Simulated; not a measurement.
# Au4Sr4Sb4, PBE: a self-consistent calculation at fixed positions

Program: an electronic-structure code (development build), plane waves with its own PAW datasets. The cell is a slab in vacuum. It was generated, and needn't be a real material.

## Input

Lengths are in Å, energies in eV and positions fractional. Keys for the starting density, mixing and convergence are left out.

```yaml
crystal:
  lattice:
    - [4.733231, 0.0, 0.0]
    - [2.419044, -4.169041, 0.0]
    - [0.0, 0.0, 29.121932]
  atoms:
    - { symbol: Au, position: [0.954907, 0.031708, 0.105338] }
    - { symbol: Au, position: [0.997972, 0.031221, 0.404178] }
    - { symbol: Au, position: [0.944428, 0.044403, 0.268827] }
    - { symbol: Au, position: [0.961668, 0.064387, 0.557898] }
    - { symbol: Sr, position: [0.293342, 0.356239, 0.189944] }
    - { symbol: Sr, position: [0.336185, 0.382597, 0.488916] }
    - { symbol: Sr, position: [0.606688, 0.694673, 0.037648] }
    - { symbol: Sr, position: [0.649935, 0.707573, 0.33962] }
    - { symbol: Sb, position: [0.306476, 0.366833, 0.033706] }
    - { symbol: Sb, position: [0.343451, 0.374902, 0.348265] }
    - { symbol: Sb, position: [0.633493, 0.704894, 0.189042] }
    - { symbol: Sb, position: [0.597239, 0.772909, 0.478204] }
kpoints:
  mp_grid: { grid: [5, 4, 1], shift: [0.0, 0.0, 0.0] }
magnetization:
  spin_polarized: false
scf:
  occupations: { method: fermi_dirac }
  lower_state_search: "off"
hamiltonian:
  pseudopotentials: { kind: paw }
  xc: pbe
basis:
  ecutwfc: 420
```

## Result

- Free energy: -92707.7443 eV per cell, -7725.6454 eV per atom (its zero depends on the PAW datasets)
- Energy extrapolated to zero smearing: -92707.6271 eV per cell
- Valence electrons: 176
- k-points at the start of the run: 11
- Spin: not polarised

Electrons near each atom are the smooth valence density's integral over a sphere (radii in Å: Au 1.40, Sr 1.40, Sb 1.40). The spheres may overlap, only waves up to 11 Å⁻¹ are summed, and the values aren't ionic charges.

| Atom | Electrons |
|---|---|
| Au 1 | 17.64 |
| Au 2 | 17.67 |
| Au 3 | 17.67 |
| Au 4 | 17.66 |
| Sr 5 | 8.28 |
| Sr 6 | 8.31 |
| Sr 7 | 8.30 |
| Sr 8 | 8.30 |
| Sb 9 | 13.30 |
| Sb 10 | 13.23 |
| Sb 11 | 13.25 |
| Sb 12 | 13.23 |

Long-wave Fourier components of the smooth valence density, as its integral over the cell times exp(-iG·r), in electrons:

| h k l | d, Å | Re | Im |
|---|---|---|---|
| 0 0 1 | 29.122 | -25.7 | -86.1 |
| 0 0 2 | 14.561 | 25.9 | -8.09 |
| 0 0 3 | 9.707 | -7.23 | -18.4 |
| 0 0 4 | 7.280 | 7.93 | -22.6 |
| 0 0 5 | 5.824 | 3.12 | 0.58 |
| 0 0 6 | 4.854 | 3.34 | -27.6 |
| 0 1 0 | 4.169 | 27.2 | -7.31 |
| 0 0 7 | 4.160 | -5.87 | -8.39 |
| 1 1 0 | 4.138 | 26.4 | 0.84 |
| 0 1 1 | 4.127 | -18.7 | -9.37 |
| 0 1 -1 | 4.127 | -17.7 | 10.0 |
| 1 1 1 | 4.097 | -12.1 | -4.07 |
| 1 1 -1 | 4.097 | -15.7 | 15.6 |
| 1 0 0 | 4.094 | 16.6 | 5.26 |

This state isn't known to be the ground state.
